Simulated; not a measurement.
# Ba10Cd4Sb8O4, PBE: a self-consistent calculation at fixed positions

Program: an electronic-structure code (development build), plane waves with its own PAW datasets. The cell is strained, with displaced atoms. It was generated, and needn't be a real material.

## Input

Lengths are in Å, energies in eV and positions fractional. Keys for the starting density, mixing and convergence are left out.

```yaml
crystal:
  lattice:
    - [0.343286, 2.375423, 8.789416]
    - [8.572602, -2.462355, 0.023933]
    - [-0.061665, 9.633598, -0.033688]
  atoms:
    - { symbol: Ba, position: [0.71565, 0.336556, 0.627995] }
    - { symbol: Ba, position: [0.691217, 0.332598, 0.167692] }
    - { symbol: Ba, position: [0.304885, 0.62663, 0.828468] }
    - { symbol: Ba, position: [0.285075, 0.621399, 0.31807] }
    - { symbol: Ba, position: [0.652061, 0.932846, 0.848566] }
    - { symbol: Ba, position: [0.651162, 0.97442, 0.340042] }
    - { symbol: Ba, position: [0.328105, 0.052088, 0.691038] }
    - { symbol: Ba, position: [0.34696, 0.025079, 0.15944] }
    - { symbol: Ba, position: [0.991904, 0.988471, 0.006081] }
    - { symbol: Ba, position: [0.9783, 0.992183, 0.514236] }
    - { symbol: Cd, position: [0.124509, 0.405037, 0.069193] }
    - { symbol: Cd, position: [0.129217, 0.441295, 0.598005] }
    - { symbol: Cd, position: [0.874632, 0.581588, 0.434577] }
    - { symbol: Cd, position: [0.885609, 0.589615, 0.926095] }
    - { symbol: Sb, position: [0.981216, 0.747346, 0.172752] }
    - { symbol: Sb, position: [0.019768, 0.696848, 0.687009] }
    - { symbol: Sb, position: [0.967641, 0.256284, 0.329279] }
    - { symbol: Sb, position: [0.989528, 0.28112, 0.828972] }
    - { symbol: Sb, position: [0.411864, 0.372898, 0.987386] }
    - { symbol: Sb, position: [0.418988, 0.341303, 0.47081] }
    - { symbol: Sb, position: [0.585962, 0.639516, 0.493807] }
    - { symbol: Sb, position: [0.556068, 0.639435, 0.019059] }
    - { symbol: O, position: [0.309073, 0.951153, 0.901403] }
    - { symbol: O, position: [0.320513, 0.943924, 0.418724] }
    - { symbol: O, position: [0.693595, 0.034631, 0.572745] }
    - { symbol: O, position: [0.699415, 0.080948, 0.077897] }
kpoints:
  mp_grid: { grid: [2, 2, 2], shift: [0.5, 0.0, 0.0] }
magnetization:
  spin_polarized: false
scf:
  occupations: { method: gaussian, width: 0.0945 }
  lower_state_search: "off"
hamiltonian:
  pseudopotentials: { kind: paw }
  xc: pbe
basis:
  ecutwfc: 420
```

## Result

- Free energy: -146677.8437 eV per cell, -5641.4555 eV per atom (its zero depends on the PAW datasets)
- Energy extrapolated to zero smearing: -146677.8433 eV per cell
- Valence electrons: 324
- k-points at the start of the run: 4
- Spin: not polarised

Electrons near each atom are the smooth valence density's integral over a sphere (radii in Å: Ba 1.40, Cd 1.40, Sb 1.40, O 0.95). The spheres may overlap, only waves up to 11 Å⁻¹ are summed, and the values aren't ionic charges.

| Atom | Electrons |
|---|---|
| Ba 1 | 7.45 |
| Ba 2 | 7.59 |
| Ba 3 | 7.45 |
| Ba 4 | 7.43 |
| Ba 5 | 7.43 |
| Ba 6 | 7.49 |
| Ba 7 | 7.45 |
| Ba 8 | 7.41 |
| Ba 9 | 7.48 |
| Ba 10 | 7.43 |
| Cd 11 | 18.86 |
| Cd 12 | 19.05 |
| Cd 13 | 18.85 |
| Cd 14 | 18.89 |
| Sb 15 | 13.26 |
| Sb 16 | 13.45 |
| Sb 17 | 13.26 |
| Sb 18 | 13.26 |
| Sb 19 | 13.35 |
| Sb 20 | 13.22 |
| Sb 21 | 13.21 |
| Sb 22 | 13.29 |
| O 23 | 5.60 |
| O 24 | 5.53 |
| O 25 | 5.62 |
| O 26 | 5.70 |

Long-wave Fourier components of the smooth valence density, as its integral over the cell times exp(-iG·r), in electrons:

| h k l | d, Å | Re | Im |
|---|---|---|---|
| 0 0 1 | 8.928 | 2.74 | 0.46 |
| 1 0 0 | 8.797 | 40.0 | 1.51 |
| 0 1 0 | 8.549 | -57.9 | -0.08 |
| 0 1 -1 | 7.293 | 3.94 | 7.53 |
| 1 0 1 | 7.276 | 10.3 | 0.45 |
| 1 1 0 | 6.265 | -43.5 | 8.14 |
| 1 -1 1 | 6.169 | 3.91 | -2.10 |
| 1 -1 0 | 6.005 | -9.86 | 4.56 |
| 1 0 -1 | 5.586 | -7.42 | -14.6 |
| 0 1 1 | 5.451 | -2.48 | -5.21 |
| 1 1 -1 | 5.187 | 0.59 | 9.65 |
| 1 1 1 | 5.072 | -0.98 | -10.6 |
| 0 1 -2 | 4.517 | -28.1 | -1.59 |
| 1 -1 2 | 4.476 | 47.9 | 2.09 |

This state isn't known to be the ground state.
